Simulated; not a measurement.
# NH2, r2SCAN: a self-consistent calculation at fixed positions

Program: an electronic-structure code (development build), plane waves with its own PAW datasets. The system is an isolated atom, molecule or cluster in a periodic box.

## Input

Lengths are in Å, energies in eV and positions fractional. Keys for the starting density, mixing and convergence are left out.

```yaml
crystal:
  lattice:
    - [10.042438, 0.0, 0.0]
    - [0.0, 9.1127, 0.0]
    - [0.0, 0.0, 10.0961]
  atoms:
    - { symbol: "N", position: [0.54263303, 0.4806398, 0.464194019], spin: 1.0 }
    - { symbol: H, position: [0.555059917, 0.5193602, 0.559104635] }
    - { symbol: H, position: [0.444940083, 0.494336108, 0.440895365] }
kpoints:
  mp_grid: { grid: [1, 1, 1], shift: [0.0, 0.0, 0.0] }
magnetization:
  spin_polarized: true
scf:
  occupations: { method: cold, width: 0.1717 }
hamiltonian:
  pseudopotentials: { kind: paw }
  xc: r2scan
basis:
  ecutwfc: 500
```

## Result

- Free energy: -415.2198 eV per cell, -138.4066 eV per atom (its zero depends on the PAW datasets)
- Energy extrapolated to zero smearing: -415.2198 eV per cell
- Valence electrons: 7
- k-points at the start of the run: 1
- Spin: collinear
- Total spin moment of the cell: about 1.0 μB

Electrons near each atom are the smooth valence density's integral over a sphere (radii in Å: N 1.02, H 0.66). The spheres may overlap, only waves up to 11 Å⁻¹ are summed, and the values aren't ionic charges. The spin moments are the program's own, from other spheres that don't overlap.

| Atom | Electrons | Spin moment, μB |
|---|---|---|
| N 1 | 4.97 | 0.25 |
| H 2 | 0.95 | -0.01 |
| H 3 | 0.97 | -0.01 |

Long-wave Fourier components of the smooth valence density, as its integral over the cell times exp(-iG·r), in electrons:

| h k l | d, Å | Re | Im |
|---|---|---|---|
| 0 0 1 | 10.096 | -6.48 | -1.19 |
| 1 0 0 | 10.042 | -6.42 | 1.41 |
| 0 1 0 | 9.113 | -6.61 | -0.58 |
| 1 0 1 | 7.120 | 6.11 | -0.22 |
| 1 0 -1 | 7.120 | 5.78 | -2.40 |
| 0 1 1 | 6.765 | 5.92 | 1.66 |
| 0 1 -1 | 6.765 | 6.31 | -0.58 |
| 1 1 0 | 6.748 | 6.22 | -0.79 |
| 1 -1 0 | 6.748 | 5.91 | -1.86 |
| 1 1 1 | 5.611 | -5.74 | -0.34 |
| 1 1 -1 | 5.611 | -5.79 | 1.81 |
| 1 -1 1 | 5.611 | -5.82 | 0.75 |
| 1 -1 -1 | 5.611 | -5.15 | 2.70 |
| 0 0 2 | 5.048 | 5.12 | 2.02 |

This state isn't known to be the ground state.
